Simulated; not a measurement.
# Fe4O4H4F4, PBE +U: a self-consistent calculation at fixed positions

Program: an electronic-structure code (development build), plane waves with its own PAW datasets. The cell is a known structure type with other elements put in, at an estimated volume. It was generated, and needn't be a real material.

## Input

Lengths are in Å, energies in eV and positions fractional. Keys for the starting density, mixing and convergence are left out.

```yaml
crystal:
  lattice:
    - [9.727942, 0.0, 0.0]
    - [0.0, 2.95039, 0.0]
    - [0.0, 0.0, 4.490455]
  atoms:
    - { symbol: Fe, position: [0.1322, 0.75, 0.5109] }
    - { symbol: Fe, position: [0.3678, 0.25, 0.0109] }
    - { symbol: Fe, position: [0.6322, 0.75, 0.9891] }
    - { symbol: Fe, position: [0.8678, 0.25, 0.4891] }
    - { symbol: O, position: [0.4517, 0.75, 0.7816] }
    - { symbol: O, position: [0.0483, 0.25, 0.2816] }
    - { symbol: O, position: [0.9517, 0.75, 0.7184] }
    - { symbol: O, position: [0.5483, 0.25, 0.2184] }
    - { symbol: H, position: [0.9247, 0.75, 0.916] }
    - { symbol: H, position: [0.5753, 0.25, 0.416] }
    - { symbol: H, position: [0.4247, 0.75, 0.584] }
    - { symbol: H, position: [0.0753, 0.25, 0.084] }
    - { symbol: F, position: [0.2047, 0.25, 0.7473] }
    - { symbol: F, position: [0.2953, 0.75, 0.2473] }
    - { symbol: F, position: [0.7047, 0.25, 0.7527] }
    - { symbol: F, position: [0.7953, 0.75, 0.2527] }
kpoints:
  mp_grid: { grid: [2, 6, 4], shift: [0.5, 0.5, 0.5] }
magnetization:
  spin_polarized: false
scf:
  occupations: { method: fermi_dirac }
  lower_state_search: "off"
hamiltonian:
  pseudopotentials: { kind: paw }
  xc: pbe
  hubbard:
    projectors: all-electron-ortho-atomic
    sites: [{ species: Fe, l: d, u_eff: 6.95 }]
basis:
  ecutwfc: 420
```

## Result

- Free energy: -23475.6020 eV per cell, -1467.2251 eV per atom (its zero depends on the PAW datasets)
- Energy extrapolated to zero smearing: -23475.6020 eV per cell
- Valence electrons: 120
- k-points at the start of the run: 6
- Spin: not polarised

Electrons near each atom are the smooth valence density's integral over a sphere (radii in Å: Fe 1.40, O 0.95, H 0.66, F 0.96). The spheres may overlap, only waves up to 11 Å⁻¹ are summed, and the values aren't ionic charges.

| Atom | Electrons |
|---|---|
| Fe 1 | 16.35 |
| Fe 2 | 16.35 |
| Fe 3 | 16.35 |
| Fe 4 | 16.35 |
| O 5 | 6.00 |
| O 6 | 6.00 |
| O 7 | 6.00 |
| O 8 | 6.00 |
| H 9 | 1.18 |
| H 10 | 1.18 |
| H 11 | 1.18 |
| H 12 | 1.18 |
| F 13 | 6.80 |
| F 14 | 6.80 |
| F 15 | 6.80 |
| F 16 | 6.80 |

Eigenvalues of the Hubbard occupation matrices (for one spin):

- Fe 1 3d: 0.12 0.13 1.00 1.00 1.00
- Fe 2 3d: 0.12 0.13 1.00 1.00 1.00
- Fe 3 3d: 0.12 0.13 1.00 1.00 1.00
- Fe 4 3d: 0.12 0.13 1.00 1.00 1.00

Long-wave Fourier components of the smooth valence density, as its integral over the cell times exp(-iG·r), in electrons:

| h k l | d, Å | Re | Im |
|---|---|---|---|
| 2 0 0 | 4.864 | -6.84 | 0.00 |
| 1 0 1 | 4.077 | -37.1 | 0.00 |
| 1 0 -1 | 4.077 | -37.1 | 0.00 |
| 2 0 1 | 3.299 | 3.88 | 0.00 |
| 2 0 -1 | 3.299 | -3.88 | 0.00 |
| 3 0 1 | 2.629 | 31.9 | 0.00 |
| 3 0 -1 | 2.629 | 31.9 | 0.00 |
| 2 1 0 | 2.523 | 19.8 | 0.00 |
| 2 -1 0 | 2.523 | -19.8 | 0.00 |
| 0 1 1 | 2.466 | 0.44 | 0.00 |
| 0 1 -1 | 2.466 | -0.44 | 0.00 |
| 4 0 0 | 2.432 | -26.5 | 0.00 |
| 1 1 1 | 2.390 | -28.4 | 0.00 |
| 1 1 -1 | 2.390 | -28.4 | 0.00 |

This state isn't known to be the ground state.
